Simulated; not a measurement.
# Te4Th2I4, r2SCAN with spin-orbit coupling: a self-consistent calculation at fixed positions

Program: an electronic-structure code (development build), plane waves with its own PAW datasets. The cell matches entry 1526370 of the Crystallography Open Database, at 1.018 times its volume per atom.

## Input

Lengths are in Å, energies in eV and positions fractional. Keys for the starting density, mixing and convergence are left out.

```yaml
crystal:
  lattice:
    - [7.688494, 0.0, 0.0]
    - [3.844247, -7.21161, 0.0]
    - [2.820124, 0.0, -7.244459]
  atoms:
    - { symbol: Te, position: [0.1343, 0.0, 0.6549] }
    - { symbol: Te, position: [0.8657, 0.0, 0.3451] }
    - { symbol: Th, position: [0.1415, 0.717, 0.0] }
    - { symbol: Th, position: [0.8585, 0.283, 0.0] }
    - { symbol: Te, position: [0.6537, 0.0, 0.125] }
    - { symbol: Te, position: [0.3463, 0.0, 0.875] }
    - { symbol: I, position: [0.4366, 0.5846, 0.2549] }
    - { symbol: I, position: [0.9788, 0.5846, 0.7451] }
    - { symbol: I, position: [0.5634, 0.4154, 0.7451] }
    - { symbol: I, position: [0.0212, 0.4154, 0.2549] }
kpoints:
  mp_grid: { grid: [3, 3, 3], shift: [0.0, 0.5, 0.0] }
magnetization:
  noncollinear: true
  spin_orbit: true
scf:
  occupations: { method: fermi_dirac, width: 0.0143 }
hamiltonian:
  pseudopotentials: { kind: paw_fr }
  xc: r2scan
basis:
  ecutwfc: 500
```

## Result

- Free energy: -84436.4333 eV per cell, -8443.6433 eV per atom (its zero depends on the PAW datasets)
- Energy extrapolated to zero smearing: -84436.4333 eV per cell
- Valence electrons: 156
- k-points at the start of the run: 27 (the crystal's symmetry wasn't imposed)
- Spin: spinor wavefunctions, with every site's spin moment under 0.01 μB

Electrons near each atom are the smooth valence density's integral over a sphere (radii in Å: Te 1.40, Th 1.40, I 1.40). The spheres may overlap, only waves up to 11 Å⁻¹ are summed, and the values aren't ionic charges.

| Atom | Electrons |
|---|---|
| Te 1 | 14.13 |
| Te 2 | 14.13 |
| Th 3 | 8.42 |
| Th 4 | 8.42 |
| Te 5 | 14.13 |
| Te 6 | 14.13 |
| I 7 | 15.15 |
| I 8 | 15.15 |
| I 9 | 15.15 |
| I 10 | 15.15 |

Long-wave Fourier components of the smooth valence density, as its integral over the cell times exp(-iG·r), in electrons:

| h k l | d, Å | Re | Im |
|---|---|---|---|
| 0 0 1 | 7.245 | 21.2 | 0.00 |
| 0 1 0 | 7.212 | 0.66 | 0.00 |
| 1 0 0 | 6.417 | 16.0 | 0.00 |
| 1 1 0 | 6.417 | 16.0 | 0.00 |
| 1 0 1 | 5.836 | 7.01 | 0.00 |
| 1 1 1 | 5.836 | 7.01 | 0.00 |
| 0 1 1 | 5.111 | 2.21 | 0.00 |
| 0 1 -1 | 5.111 | 2.21 | 0.00 |
| 1 0 -1 | 4.177 | -25.5 | 0.00 |
| 1 1 -1 | 4.177 | -25.5 | 0.00 |
| 1 2 0 | 3.992 | -12.8 | 0.00 |
| 1 -1 0 | 3.992 | -12.8 | 0.00 |
| 1 2 1 | 3.840 | 34.2 | 0.00 |
| 1 -1 1 | 3.840 | 34.2 | 0.00 |

This state isn't known to be the ground state.
